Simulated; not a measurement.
# Fe6Al4B6, a composed functional: a self-consistent calculation at fixed positions

Program: an electronic-structure code (development build), plane waves with its own PAW datasets. The cell is a known structure type with other elements put in, at an estimated volume. It was generated, and needn't be a real material.

## Input

Lengths are in Å, energies in eV and positions fractional. Keys for the starting density, mixing and convergence are left out.

```yaml
crystal:
  lattice:
    - [4.279735, 0.0, 0.0]
    - [-1.134297, 5.709286, 0.0]
    - [-1.893014, -1.763596, 6.396682]
  atoms:
    - { symbol: Fe, position: [0.0379, 0.29782, 0.41027] }
    - { symbol: Fe, position: [0.9621, 0.70218, 0.58973] }
    - { symbol: Fe, position: [0.13449, 0.31956, 0.05623] }
    - { symbol: Fe, position: [0.86551, 0.68044, 0.94377] }
    - { symbol: Fe, position: [0.36147, 0.02378, 0.22702] }
    - { symbol: Fe, position: [0.63853, 0.97622, 0.77298] }
    - { symbol: Al, position: [0.0633, 0.6522, 0.2757] }
    - { symbol: Al, position: [0.9367, 0.3478, 0.7243] }
    - { symbol: Al, position: [0.4058, 0.6734, 0.0383] }
    - { symbol: Al, position: [0.5942, 0.3266, 0.9617] }
    - { symbol: B, position: [0.2808, 0.0509, 0.5372] }
    - { symbol: B, position: [0.7192, 0.9491, 0.4628] }
    - { symbol: B, position: [0.5428, 0.4147, 0.3476] }
    - { symbol: B, position: [0.4572, 0.5853, 0.6524] }
    - { symbol: B, position: [0.8222, 0.0191, 0.1174] }
    - { symbol: B, position: [0.1778, 0.9809, 0.8826] }
kpoints:
  mp_grid: { grid: [5, 3, 3], shift: [0.5, 0.0, 0.5] }
magnetization:
  spin_polarized: false
scf:
  occupations: { method: fermi_dirac, width: 0.0981 }
  lower_state_search: "off"
hamiltonian:
  pseudopotentials: { kind: paw }
  xc: { exchange: { pbe: 0.76, b88: 0.24 }, correlation: pbe }
basis:
  ecutwfc: 420
```

## Result

- Free energy: -29981.0557 eV per cell, -1873.8160 eV per atom (its zero depends on the PAW datasets)
- Energy extrapolated to zero smearing: -29980.8489 eV per cell
- Valence electrons: 126
- k-points at the start of the run: 23
- Spin: not polarised

Electrons near each atom are the smooth valence density's integral over a sphere (radii in Å: Fe 1.40, Al 1.40, B 1.15). The spheres may overlap, only waves up to 11 Å⁻¹ are summed, and the values aren't ionic charges.

| Atom | Electrons |
|---|---|
| Fe 1 | 16.37 |
| Fe 2 | 16.37 |
| Fe 3 | 16.94 |
| Fe 4 | 16.94 |
| Fe 5 | 16.52 |
| Fe 6 | 16.52 |
| Al 7 | 2.87 |
| Al 8 | 2.87 |
| Al 9 | 3.29 |
| Al 10 | 3.29 |
| B 11 | 2.70 |
| B 12 | 2.70 |
| B 13 | 2.71 |
| B 14 | 2.71 |
| B 15 | 2.89 |
| B 16 | 2.89 |

Long-wave Fourier components of the smooth valence density, as its integral over the cell times exp(-iG·r), in electrons:

| h k l | d, Å | Re | Im |
|---|---|---|---|
| 0 0 1 | 6.397 | 6.50 | 0.00 |
| 0 1 0 | 5.504 | 8.85 | 0.00 |
| 0 1 -1 | 4.859 | 25.5 | 0.00 |
| 1 0 -1 | 4.007 | 21.4 | 0.00 |
| 1 0 0 | 3.969 | 23.5 | 0.00 |
| 1 -1 0 | 3.719 | -2.77 | 0.00 |
| 0 1 1 | 3.713 | -24.0 | 0.00 |
| 1 -1 -1 | 3.406 | 7.11 | 0.00 |
| 0 0 2 | 3.198 | 7.55 | 0.00 |
| 0 1 -2 | 3.153 | -35.8 | 0.00 |
| 1 1 -1 | 3.095 | 13.0 | 0.00 |
| 1 -1 1 | 3.053 | 8.06 | 0.00 |
| 1 0 -2 | 3.015 | 45.3 | 0.00 |
| 1 0 1 | 2.968 | -28.7 | 0.00 |

This state isn't known to be the ground state.
